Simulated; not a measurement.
# Ni2F6, a composed functional: a self-consistent calculation at fixed positions

Program: an electronic-structure code (development build), plane waves with its own PAW datasets. The cell is a known structure type with other elements put in, then strained and with its atoms displaced. It was generated, and needn't be a real material.

## Input

Lengths are in Å, energies in eV and positions fractional. Keys for the starting density, mixing and convergence are left out.

```yaml
crystal:
  lattice:
    - [-0.012884, -2.865237, 4.197555]
    - [2.171759, -1.466228, -4.060348]
    - [2.970723, 1.429671, 4.018433]
  atoms:
    - { symbol: Ni, position: [0.002902, 0.99989, 0.998378] }
    - { symbol: Ni, position: [0.506595, 0.522558, 0.511727] }
    - { symbol: F, position: [0.43751, 0.955122, 0.773879] }
    - { symbol: F, position: [0.094872, 0.274754, 0.768601] }
    - { symbol: F, position: [0.728632, 0.541459, 0.743576] }
    - { symbol: F, position: [0.591785, 0.079655, 0.241736] }
    - { symbol: F, position: [0.908462, 0.769016, 0.277673] }
    - { symbol: F, position: [0.257246, 0.429357, 0.248056] }
kpoints:
  mp_grid: { grid: [5, 5, 4], shift: [0.5, 0.5, 0.5] }
magnetization:
  spin_polarized: false
scf:
  occupations: { method: fermi_dirac }
  lower_state_search: "off"
hamiltonian:
  pseudopotentials: { kind: paw }
  xc:
    exchange: { pbe: { weight: 1.0, kappa: 0.896, mu: 0.1989 } }
    correlation: lda
basis:
  ecutwfc: 420
```

## Result

- Free energy: -16617.6107 eV per cell, -2077.2013 eV per atom (its zero depends on the PAW datasets)
- Energy extrapolated to zero smearing: -16617.4929 eV per cell
- Valence electrons: 78
- k-points at the start of the run: 50
- Spin: not polarised

Electrons near each atom are the smooth valence density's integral over a sphere (radii in Å: Ni 1.38, F 0.96). The spheres may overlap, only waves up to 11 Å⁻¹ are summed, and the values aren't ionic charges.

| Atom | Electrons |
|---|---|
| Ni 1 | 17.58 |
| Ni 2 | 17.71 |
| F 3 | 6.62 |
| F 4 | 6.66 |
| F 5 | 6.62 |
| F 6 | 6.62 |
| F 7 | 6.66 |
| F 8 | 6.63 |

Long-wave Fourier components of the smooth valence density, as its integral over the cell times exp(-iG·r), in electrons:

| h k l | d, Å | Re | Im |
|---|---|---|---|
| 0 0 1 | 4.345 | 0.77 | 1.23 |
| 1 0 0 | 4.115 | -1.69 | 1.19 |
| 1 -1 1 | 4.092 | 0.42 | -0.54 |
| 0 1 0 | 3.927 | -0.26 | -0.16 |
| 1 -1 0 | 3.613 | 28.1 | 1.55 |
| 1 0 1 | 3.596 | 27.3 | -4.19 |
| 0 1 -1 | 3.477 | 26.2 | -1.24 |
| 1 0 -1 | 2.610 | 23.5 | -0.32 |
| 1 -1 2 | 2.592 | 25.3 | -0.58 |
| 0 1 1 | 2.557 | 27.7 | -5.17 |
| 2 -1 1 | 2.541 | 10.8 | 0.04 |
| 1 1 0 | 2.417 | 10.0 | -0.73 |
| 1 -2 1 | 2.412 | 8.90 | 1.76 |
| 1 -1 -1 | 2.239 | -2.51 | 0.13 |

This state isn't known to be the ground state.
